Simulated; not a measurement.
# H, PBE0: a self-consistent calculation at fixed positions

Program: an electronic-structure code (development build), plane waves with its own PAW datasets. The system is an isolated atom, molecule or cluster in a periodic box.

## Input

Lengths are in Å, energies in eV and positions fractional. Keys for the starting density, mixing and convergence are left out.

```yaml
crystal:
  lattice:
    - [10.732553, 0.0, 0.0]
    - [0.0, 10.732553, 0.0]
    - [0.0, 0.0, 10.732553]
  atoms:
    - { symbol: H, position: [0.5, 0.5, 0.5], spin: 1.0 }
kpoints:
  mp_grid: { grid: [1, 1, 1], shift: [0, 0, 0] }
magnetization:
  spin_polarized: true
scf:
  occupations: { method: fermi_dirac, width: 0.0437 }
hamiltonian:
  pseudopotentials: { kind: paw }
  xc: pbe0
basis:
  ecutwfc: 420
```

## Result

- Free energy: -13.6400 eV per cell, -13.6400 eV per atom (its zero depends on the PAW datasets)
- Valence electrons: 1
- k-points at the start of the run: 1
- Spin: collinear
- Total spin moment of the cell: about 1.0 μB

Electrons near each atom are the smooth valence density's integral over a sphere (radii in Å: H 0.66). The spheres may overlap, only waves up to 11 Å⁻¹ are summed, and the values aren't ionic charges. The spin moments are the program's own, from other spheres that don't overlap.

| Atom | Electrons | Spin moment, μB |
|---|---|---|
| H 1 | 0.45 | 1.00 |

Long-wave Fourier components of the smooth valence density, as its integral over the cell times exp(-iG·r), in electrons:

| h k l | d, Å | Re | Im |
|---|---|---|---|
| 0 0 1 | 10.733 | -0.95 | 0.00 |
| 0 1 0 | 10.733 | -0.95 | 0.00 |
| 1 0 0 | 10.733 | -0.95 | 0.00 |
| 0 1 1 | 7.589 | 0.91 | 0.00 |
| 0 1 -1 | 7.589 | 0.91 | 0.00 |
| 1 0 1 | 7.589 | 0.91 | 0.00 |
| 1 0 -1 | 7.589 | 0.91 | 0.00 |
| 1 1 0 | 7.589 | 0.91 | 0.00 |
| 1 -1 0 | 7.589 | 0.91 | 0.00 |
| 1 1 1 | 6.196 | -0.86 | 0.00 |
| 1 1 -1 | 6.196 | -0.86 | 0.00 |
| 1 -1 1 | 6.196 | -0.86 | 0.00 |
| 1 -1 -1 | 6.196 | -0.86 | 0.00 |
| 0 0 2 | 5.366 | 0.83 | 0.00 |

This state isn't known to be the ground state.
